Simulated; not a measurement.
# PrO6C4, PBE: a self-consistent calculation at fixed positions

Program: an electronic-structure code (development build), plane waves with its own PAW datasets. The system is an isolated atom, molecule or cluster in a periodic box.

## Input

Lengths are in Å, energies in eV and positions fractional. Keys for the starting density, mixing and convergence are left out.

```yaml
crystal:
  lattice:
    - [17.799315, 0.0, 0.0]
    - [0.0, 17.799315, 0.0]
    - [0.0, 0.0, 17.799315]
  atoms:
    - { symbol: Pr, position: [0.5, 0.5, 0.5] }
    - { symbol: O, position: [0.500030156, 0.3595485, 0.504281419] }
    - { symbol: C, position: [0.500060312, 0.31154728, 0.45234896] }
    - { symbol: O, position: [0.621649662, 0.57019965, 0.504281419] }
    - { symbol: C, position: [0.663204752, 0.594226185, 0.45234896] }
    - { symbol: O, position: [0.42313213, 0.455585214, 0.384810533] }
    - { symbol: C, position: [0.361643865, 0.420119747, 0.375206268] }
    - { symbol: O, position: [0.320088775, 0.396093212, 0.427138728] }
    - { symbol: O, position: [0.378410651, 0.57019965, 0.504281419] }
    - { symbol: C, position: [0.336825404, 0.594173953, 0.45234896] }
    - { symbol: O, position: [0.724693017, 0.629691651, 0.461953225] }
kpoints:
  mp_grid: { grid: [1, 1, 1], shift: [0.0, 0.0, 0.0] }
magnetization:
  spin_polarized: false
scf:
  occupations: { method: fermi_dirac }
  lower_state_search: "off"
hamiltonian:
  pseudopotentials: { kind: paw }
  xc: pbe
basis:
  ecutwfc: 420
```

## Result

- Free energy: -11332.1352 eV per cell, -1030.1941 eV per atom (its zero depends on the PAW datasets)
- Energy extrapolated to zero smearing: -11331.7172 eV per cell
- Valence electrons: 65
- k-points at the start of the run: 1
- Spin: not polarised

Electrons near each atom are the smooth valence density's integral over a sphere (radii in Å: Pr 1.40, O 0.95, C 1.06). The spheres may overlap, only waves up to 11 Å⁻¹ are summed, and the values aren't ionic charges.

| Atom | Electrons |
|---|---|
| Pr 1 | 10.36 |
| O 2 | 5.85 |
| C 3 | 4.07 |
| O 4 | 5.91 |
| C 5 | 5.14 |
| O 6 | 5.88 |
| C 7 | 5.12 |
| O 8 | 5.82 |
| O 9 | 5.85 |
| C 10 | 4.07 |
| O 11 | 5.78 |

Long-wave Fourier components of the smooth valence density, as its integral over the cell times exp(-iG·r), in electrons:

| h k l | d, Å | Re | Im |
|---|---|---|---|
| 0 0 1 | 17.799 | -60.0 | -14.0 |
| 0 1 0 | 17.799 | -52.9 | -1.54 |
| 1 0 0 | 17.799 | -46.0 | -5.23 |
| 0 1 1 | 12.586 | 45.9 | 11.7 |
| 0 1 -1 | 12.586 | 51.5 | -11.0 |
| 1 0 1 | 12.586 | 37.6 | 11.8 |
| 1 0 -1 | 12.586 | 47.5 | -5.44 |
| 1 1 0 | 12.586 | 27.9 | 11.2 |
| 1 -1 0 | 12.586 | 47.9 | -0.33 |
| 1 1 1 | 10.276 | -18.9 | -11.5 |
| 1 1 -1 | 10.276 | -33.3 | -5.35 |
| 1 -1 1 | 10.276 | -41.9 | -9.86 |
| 1 -1 -1 | 10.276 | -45.5 | 12.2 |
| 0 0 2 | 8.900 | 47.2 | 22.4 |

This state isn't known to be the ground state.
